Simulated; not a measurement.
# S2KCr, a composed functional: a self-consistent calculation at fixed positions

Program: an electronic-structure code (development build), plane waves with its own PAW datasets. The cell matches entry 1538538 of the Crystallography Open Database, at 0.970 times its volume per atom.

## Input

Lengths are in Å, energies in eV and positions fractional. Keys for the starting density, mixing and convergence are left out.

```yaml
crystal:
  lattice:
    - [1.79040526, 1.03369429, 6.98082871]
    - [-1.79040526, 1.03369429, 6.98082871]
    - [0.0, -2.06737868, 6.98082871]
  atoms:
    - { symbol: S, position: [0.276, 0.276, 0.276] }
    - { symbol: S, position: [0.724, 0.724, 0.724] }
    - { symbol: K, position: [0.5, 0.5, 0.5] }
    - { symbol: Cr, position: [0.0, 0.0, 0.0], spin: 3.0 }
kpoints:
  mp_grid: { grid: [6, 6, 6], shift: [0, 0, 0] }
magnetization:
  spin_polarized: true
scf:
  occupations: { method: fermi_dirac }
hamiltonian:
  pseudopotentials: { kind: paw }
  xc:
    exchange: hjs_pbesol
    correlation: pbesol
    exx: { coeff: 0.171, omega: 0.204 }
basis:
  ecutwfc: 420
```

## Result

- Free energy: -6656.9811 eV per cell, -1664.2453 eV per atom (its zero depends on the PAW datasets)
- Energy extrapolated to zero smearing: -6656.9811 eV per cell
- Valence electrons: 35
- k-points at the start of the run: 32
- Spin: collinear
- Total spin moment of the cell: about 3.0 μB

Electrons near each atom are the smooth valence density's integral over a sphere (radii in Å: S 1.32, K 1.40, Cr 1.40). The spheres may overlap, only waves up to 11 Å⁻¹ are summed, and the values aren't ionic charges. The spin moments are the program's own, from other spheres that don't overlap.

| Atom | Electrons | Spin moment, μB |
|---|---|---|
| S 1 | 5.48 | -0.07 |
| S 2 | 5.48 | -0.07 |
| K 3 | 7.89 | 0.00 |
| Cr 4 | 13.48 | 2.79 |

Long-wave Fourier components of the smooth valence density, as its integral over the cell times exp(-iG·r), in electrons:

| h k l | d, Å | Re | Im |
|---|---|---|---|
| 1 1 1 | 6.981 | 9.91 | 0.00 |
| 2 2 2 | 3.490 | 12.0 | 0.00 |
| 0 0 1 | 3.068 | 3.42 | 0.00 |
| 0 1 0 | 3.068 | 3.42 | 0.00 |
| 1 0 0 | 3.068 | 3.42 | 0.00 |
| 1 0 1 | 2.973 | 9.28 | 0.00 |
| 0 1 1 | 2.973 | 9.28 | 0.00 |
| 1 1 0 | 2.973 | 9.28 | 0.00 |
| 1 1 2 | 2.668 | 16.5 | 0.00 |
| 1 2 1 | 2.668 | 16.5 | 0.00 |
| 2 1 1 | 2.668 | 16.5 | 0.00 |
| 2 1 2 | 2.492 | 1.44 | 0.00 |
| 1 2 2 | 2.492 | 1.44 | 0.00 |
| 2 2 1 | 2.492 | 1.44 | 0.00 |

This state isn't known to be the ground state.
